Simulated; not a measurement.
# InNCe3, PBE: a self-consistent calculation at fixed positions

Program: an electronic-structure code (development build), plane waves with its own PAW datasets. The cell is a known structure type with other elements put in, then strained and with its atoms displaced. It was generated, and needn't be a real material.

## Input

Lengths are in Å, energies in eV and positions fractional. Keys for the starting density, mixing and convergence are left out.

```yaml
crystal:
  lattice:
    - [4.978261, 0.006888, -0.000684]
    - [0.006888, 4.97521, 0.024941]
    - [-0.000684, 0.024941, 4.971067]
  atoms:
    - { symbol: In, position: [0.998479, 0.965084, 0.975979] }
    - { symbol: "N", position: [0.500539, 0.51843, 0.498727] }
    - { symbol: Ce, position: [0.481359, 0.502217, 0.004694] }
    - { symbol: Ce, position: [0.987113, 0.475526, 0.512286] }
    - { symbol: Ce, position: [0.490694, 0.964192, 0.517901] }
kpoints:
  mp_grid: { grid: [4, 4, 4], shift: [0.0, 0.0, 0.0] }
magnetization:
  spin_polarized: false
scf:
  occupations: { method: fermi_dirac }
  lower_state_search: "off"
hamiltonian:
  pseudopotentials: { kind: paw }
  xc: pbe
basis:
  ecutwfc: 420
```

## Result

- Free energy: -25712.5312 eV per cell, -5142.5062 eV per atom (its zero depends on the PAW datasets)
- Energy extrapolated to zero smearing: -25712.2682 eV per cell
- Valence electrons: 54
- k-points at the start of the run: 36
- Spin: not polarised

Electrons near each atom are the smooth valence density's integral over a sphere (radii in Å: In 1.40, N 1.02, Ce 1.40). The spheres may overlap, only waves up to 11 Å⁻¹ are summed, and the values aren't ionic charges.

| Atom | Electrons |
|---|---|
| In 1 | 11.52 |
| N 2 | 4.87 |
| Ce 3 | 9.42 |
| Ce 4 | 9.42 |
| Ce 5 | 9.49 |

Long-wave Fourier components of the smooth valence density, as its integral over the cell times exp(-iG·r), in electrons:

| h k l | d, Å | Re | Im |
|---|---|---|---|
| 1 0 0 | 4.978 | -2.08 | -0.67 |
| 0 1 0 | 4.975 | -2.45 | 3.53 |
| 0 0 1 | 4.971 | -2.16 | 2.89 |
| 0 1 1 | 3.534 | 6.12 | 2.73 |
| 1 1 0 | 3.524 | 6.82 | -0.89 |
| 1 0 -1 | 3.518 | 6.69 | -2.02 |
| 1 0 1 | 3.517 | 6.63 | 0.55 |
| 1 -1 0 | 3.514 | 6.53 | 0.78 |
| 0 1 -1 | 3.499 | 6.82 | -0.58 |
| 1 1 1 | 2.884 | 16.0 | 4.78 |
| 1 -1 -1 | 2.879 | 16.1 | -2.45 |
| 1 1 -1 | 2.865 | 15.9 | 4.44 |
| 1 -1 1 | 2.860 | 16.2 | -2.18 |
| 2 0 0 | 2.489 | 18.3 | 1.68 |

This state isn't known to be the ground state.
